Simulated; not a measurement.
# O, PBE: a self-consistent calculation at fixed positions

Program: an electronic-structure code (development build), plane waves with its own PAW datasets. The system is an isolated atom, molecule or cluster in a periodic box.

## Input

Lengths are in Å, energies in eV and positions fractional. Keys for the starting density, mixing and convergence are left out.

```yaml
crystal:
  lattice:
    - [11.569868, 0.0, 0.0]
    - [0.0, 10.732755, 0.0]
    - [0.0, 0.0, 10.389472]
  atoms:
    - { symbol: O, position: [0.917133, 0.049071, 0.549879] }
kpoints:
  mp_grid: { grid: [1, 1, 1], shift: [0.0, 0.0, 0.0] }
magnetization:
  spin_polarized: false
scf:
  occupations: { method: fermi_dirac }
  lower_state_search: "off"
hamiltonian:
  pseudopotentials: { kind: paw }
  xc: pbe
basis:
  ecutwfc: 420
```

## Result

- Free energy: -560.3394 eV per cell, -560.3394 eV per atom (its zero depends on the PAW datasets)
- Energy extrapolated to zero smearing: -560.1484 eV per cell
- Valence electrons: 6
- k-points at the start of the run: 1
- Spin: not polarised

Electrons near each atom are the smooth valence density's integral over a sphere (radii in Å: O 0.95). The spheres may overlap, only waves up to 11 Å⁻¹ are summed, and the values aren't ionic charges.

| Atom | Electrons |
|---|---|
| O 1 | 5.00 |

Long-wave Fourier components of the smooth valence density, as its integral over the cell times exp(-iG·r), in electrons:

| h k l | d, Å | Re | Im |
|---|---|---|---|
| 1 0 0 | 11.570 | 5.07 | 2.91 |
| 0 1 0 | 10.733 | 5.54 | -1.77 |
| 0 0 1 | 10.389 | -5.52 | 1.79 |
| 1 1 0 | 7.869 | 5.54 | 1.19 |
| 1 -1 0 | 7.869 | 3.83 | 4.18 |
| 1 0 1 | 7.730 | -5.53 | -1.16 |
| 1 0 -1 | 7.730 | -3.80 | -4.19 |
| 0 1 1 | 7.465 | -4.58 | 3.28 |
| 0 1 -1 | 7.465 | -5.63 | -0.03 |
| 1 1 1 | 6.273 | -5.46 | 0.55 |
| 1 1 -1 | 6.273 | -4.75 | -2.75 |
| 1 -1 1 | 6.273 | -4.77 | -2.71 |
| 1 -1 -1 | 6.273 | -2.28 | -4.99 |
| 2 0 0 | 5.785 | 2.73 | 4.66 |

This state isn't known to be the ground state.
